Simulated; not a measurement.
# HgCrF6, r2SCAN +U: a self-consistent calculation at fixed positions

Program: an electronic-structure code (development build), plane waves with its own PAW datasets. The cell is a known structure type with other elements put in, then strained and with its atoms displaced. It was generated, and needn't be a real material.

## Input

Lengths are in Å, energies in eV and positions fractional. Keys for the starting density, mixing and convergence are left out.

```yaml
crystal:
  lattice:
    - [2.679869, 4.548591, 0.088008]
    - [-2.580871, 4.491435, 0.079105]
    - [-0.024872, -2.925275, 4.753396]
  atoms:
    - { symbol: Hg, position: [0.503019, 0.508948, 0.504511], spin: 0.0 }
    - { symbol: Cr, position: [0.008648, 0.003227, 0.983208], spin: 3.0 }
    - { symbol: F, position: [0.226944, 0.643211, 0.793987], spin: 0.0 }
    - { symbol: F, position: [0.938156, 0.22423, 0.785809], spin: 0.0 }
    - { symbol: F, position: [0.653127, 0.911765, 0.782693], spin: 0.0 }
    - { symbol: F, position: [0.7759, 0.397924, 0.209456], spin: 0.0 }
    - { symbol: F, position: [0.092321, 0.780548, 0.218195], spin: 0.0 }
    - { symbol: F, position: [0.365242, 0.068777, 0.221264], spin: 0.0 }
kpoints:
  mp_grid: { grid: [4, 4, 4], shift: [0.5, 0.0, 0.0] }
magnetization:
  spin_polarized: true
scf:
  occupations: { method: fermi_dirac, width: 0.0309 }
hamiltonian:
  pseudopotentials: { kind: paw }
  xc: r2scan
  hubbard:
    projectors: atomic
    sites: [{ species: Cr, l: d, u_eff: 6.02 }]
    double_counting: amf
basis:
  ecutwfc: 500
```

## Result

- Free energy: -22071.0488 eV per cell, -2758.8811 eV per atom (its zero depends on the PAW datasets)
- Energy extrapolated to zero smearing: -22071.0488 eV per cell
- Valence electrons: 76
- k-points at the start of the run: 32
- Spin: collinear
- Total spin moment of the cell: about 2.0 μB

Electrons near each atom are the smooth valence density's integral over a sphere (radii in Å: Hg 1.40, Cr 1.40, F 0.96). The spheres may overlap, only waves up to 11 Å⁻¹ are summed, and the values aren't ionic charges. The spin moments are the program's own, from other spheres that don't overlap.

| Atom | Electrons | Spin moment, μB |
|---|---|---|
| Hg 1 | 18.25 | 0.01 |
| Cr 2 | 14.94 | 1.29 |
| F 3 | 6.75 | 0.07 |
| F 4 | 6.77 | 0.08 |
| F 5 | 6.72 | 0.06 |
| F 6 | 6.69 | 0.05 |
| F 7 | 6.72 | 0.05 |
| F 8 | 6.71 | 0.06 |

Eigenvalues of the Hubbard occupation matrices (spin up; spin down):

- Cr 2 3d: 0.23 0.43 0.46 0.97 0.97; 0.23 0.25 0.35 0.50 0.52

Long-wave Fourier components of the smooth valence density, as its integral over the cell times exp(-iG·r), in electrons:

| h k l | d, Å | Re | Im |
|---|---|---|---|
| 0 0 1 | 4.807 | 3.66 | 1.43 |
| 1 0 0 | 4.400 | 0.53 | -0.91 |
| 0 1 0 | 4.318 | -0.32 | 2.47 |
| 1 1 -1 | 4.266 | 1.64 | -1.82 |
| 1 1 0 | 3.893 | 28.1 | -3.72 |
| 1 0 -1 | 3.835 | 29.2 | -2.48 |
| 0 1 -1 | 3.792 | 26.9 | -1.80 |
| 1 0 1 | 2.864 | 19.0 | 0.63 |
| 0 1 1 | 2.836 | 19.0 | 0.60 |
| 1 1 -2 | 2.768 | 20.3 | -1.46 |
| 2 1 -1 | 2.638 | 6.01 | -1.60 |
| 1 -1 0 | 2.630 | 6.58 | -0.43 |
| 1 2 -1 | 2.589 | 3.40 | -0.89 |
| 1 1 1 | 2.472 | -5.42 | 1.23 |

This state isn't known to be the ground state.
